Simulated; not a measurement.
# K3AlF6, a composed functional: a self-consistent calculation at fixed positions

Program: an electronic-structure code (development build), plane waves with its own PAW datasets. The cell is a known structure type with other elements put in, then strained and with its atoms displaced. It was generated, and needn't be a real material.

## Input

Lengths are in Å, energies in eV and positions fractional. Keys for the starting density, mixing and convergence are left out.

```yaml
crystal:
  lattice:
    - [0.017484, 4.134428, 4.14976]
    - [4.155069, -0.027451, 4.194696]
    - [4.100058, 4.124353, 0.02756]
  atoms:
    - { symbol: K, position: [0.252421, 0.242375, 0.250728] }
    - { symbol: K, position: [0.745295, 0.76288, 0.750323] }
    - { symbol: K, position: [0.505386, 0.485385, 0.501263] }
    - { symbol: Al, position: [0.996066, 0.994351, 0.992804] }
    - { symbol: F, position: [0.787249, 0.217039, 0.222564] }
    - { symbol: F, position: [0.213992, 0.787617, 0.212022] }
    - { symbol: F, position: [0.206123, 0.779981, 0.783526] }
    - { symbol: F, position: [0.768906, 0.226317, 0.775671] }
    - { symbol: F, position: [0.22264, 0.215569, 0.777927] }
    - { symbol: F, position: [0.795699, 0.761378, 0.221333] }
kpoints:
  mp_grid: { grid: [2, 2, 2], shift: [0, 0, 0] }
magnetization:
  spin_polarized: false
scf:
  occupations: { method: fermi_dirac }
hamiltonian:
  pseudopotentials: { kind: paw }
  xc: { preset: r2scan0, exx: 0.338 }
basis:
  ecutwfc: 500
```

## Result

The hybrid ran on the mesh above. Its free energy and density were then corrected to a 4×4×4 mesh, by adding the change that an r2SCAN run showed between the two meshes.

- Free energy: -10038.8159 eV per cell, -1003.8816 eV per atom (its zero depends on the PAW datasets)
- Valence electrons: 72
- k-points at the start of the run: 8
- Spin: not polarised

Electrons near each atom are the smooth valence density's integral over a sphere (radii in Å: K 1.40, Al 1.40, F 0.96). The spheres may overlap, only waves up to 11 Å⁻¹ are summed, and the values aren't ionic charges.

| Atom | Electrons |
|---|---|
| K 1 | 7.81 |
| K 2 | 7.81 |
| K 3 | 8.13 |
| Al 4 | 4.55 |
| F 5 | 6.82 |
| F 6 | 6.83 |
| F 7 | 6.85 |
| F 8 | 6.83 |
| F 9 | 6.82 |
| F 10 | 6.83 |

Long-wave Fourier components of the smooth valence density, as the integral over the cell of the density times exp(-iG·r), in electrons:

| h k l | d, Å | Re | Im |
|---|---|---|---|
| 0 1 0 | 4.830 | 2.22 | -0.54 |
| 1 1 1 | 4.787 | 0.44 | -0.07 |
| 1 0 0 | 4.760 | 2.58 | 0.25 |
| 0 0 1 | 4.745 | 1.74 | 0.14 |
| 1 1 0 | 4.158 | 8.23 | 0.88 |
| 1 0 1 | 4.143 | 8.24 | -2.02 |
| 0 1 1 | 4.118 | 8.28 | 1.86 |
| 1 2 1 | 2.952 | 5.41 | -0.62 |
| 0 1 -1 | 2.941 | 5.63 | 0.79 |
| 1 -1 0 | 2.934 | 5.88 | -2.95 |
| 2 1 1 | 2.929 | 5.81 | -0.23 |
| 1 1 2 | 2.908 | 5.49 | -0.49 |
| 1 0 -1 | 2.901 | 6.08 | 0.34 |
| 1 2 0 | 2.521 | -6.39 | -1.02 |

This state isn't known to be the ground state.
